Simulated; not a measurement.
# Te4Sr4Na4, r2SCAN: a self-consistent calculation at fixed positions

Program: an electronic-structure code (development build), plane waves with its own PAW datasets. The cell is a known structure type with other elements put in, at an estimated volume. It was generated, and needn't be a real material.

## Input

Lengths are in Å, energies in eV and positions fractional. Keys for the starting density, mixing and convergence are left out.

```yaml
crystal:
  lattice:
    - [8.434912, 0.0, 0.0]
    - [0.0, 5.082131, 0.0]
    - [0.0, 0.0, 9.171396]
  atoms:
    - { symbol: Te, position: [0.2886, 0.25, 0.8934] }
    - { symbol: Te, position: [0.2114, 0.75, 0.3934] }
    - { symbol: Te, position: [0.7886, 0.25, 0.6066] }
    - { symbol: Te, position: [0.7114, 0.75, 0.1066] }
    - { symbol: Sr, position: [0.0133, 0.25, 0.1847] }
    - { symbol: Sr, position: [0.4867, 0.75, 0.6847] }
    - { symbol: Sr, position: [0.5133, 0.25, 0.3153] }
    - { symbol: Sr, position: [0.9867, 0.75, 0.8153] }
    - { symbol: Na, position: [0.147, 0.25, 0.5751] }
    - { symbol: Na, position: [0.353, 0.75, 0.0751] }
    - { symbol: Na, position: [0.647, 0.25, 0.9249] }
    - { symbol: Na, position: [0.853, 0.75, 0.4249] }
kpoints:
  mp_grid: { grid: [2, 4, 2], shift: [0.0, 0.5, 0.5] }
magnetization:
  spin_polarized: false
scf:
  occupations: { method: fermi_dirac }
  lower_state_search: "off"
hamiltonian:
  pseudopotentials: { kind: paw }
  xc: r2scan
basis:
  ecutwfc: 500
```

## Result

- Free energy: -48165.8183 eV per cell, -4013.8182 eV per atom (its zero depends on the PAW datasets)
- Energy extrapolated to zero smearing: -48165.6361 eV per cell
- Valence electrons: 140
- k-points at the start of the run: 4
- Spin: not polarised

Electrons near each atom are the smooth valence density's integral over a sphere (radii in Å: Te 1.40, Sr 1.40, Na 1.40). The spheres may overlap, only waves up to 11 Å⁻¹ are summed, and the values aren't ionic charges.

| Atom | Electrons |
|---|---|
| Te 1 | 14.16 |
| Te 2 | 14.16 |
| Te 3 | 14.16 |
| Te 4 | 14.16 |
| Sr 5 | 7.99 |
| Sr 6 | 7.99 |
| Sr 7 | 7.99 |
| Sr 8 | 7.99 |
| Na 9 | 8.32 |
| Na 10 | 8.32 |
| Na 11 | 8.32 |
| Na 12 | 8.32 |

Long-wave Fourier components of the smooth valence density, as its integral over the cell times exp(-iG·r), in electrons:

| h k l | d, Å | Re | Im |
|---|---|---|---|
| 1 0 1 | 6.208 | -15.3 | 0.00 |
| 1 0 -1 | 6.208 | -15.3 | 0.00 |
| 0 0 2 | 4.586 | 11.3 | 0.00 |
| 0 1 1 | 4.445 | 20.5 | 0.00 |
| 0 1 -1 | 4.445 | -20.5 | 0.00 |
| 2 0 0 | 4.218 | -25.7 | 0.00 |
| 1 0 2 | 4.029 | 23.7 | 0.00 |
| 1 0 -2 | 4.029 | -23.7 | 0.00 |
| 1 1 1 | 3.933 | -15.1 | 0.00 |
| 1 1 -1 | 3.933 | -15.1 | 0.00 |
| 1 -1 1 | 3.933 | 15.1 | 0.00 |
| 1 -1 -1 | 3.933 | 15.1 | 0.00 |
| 2 0 1 | 3.832 | -4.25 | 0.00 |
| 2 0 -1 | 3.832 | 4.25 | 0.00 |

This state isn't known to be the ground state.
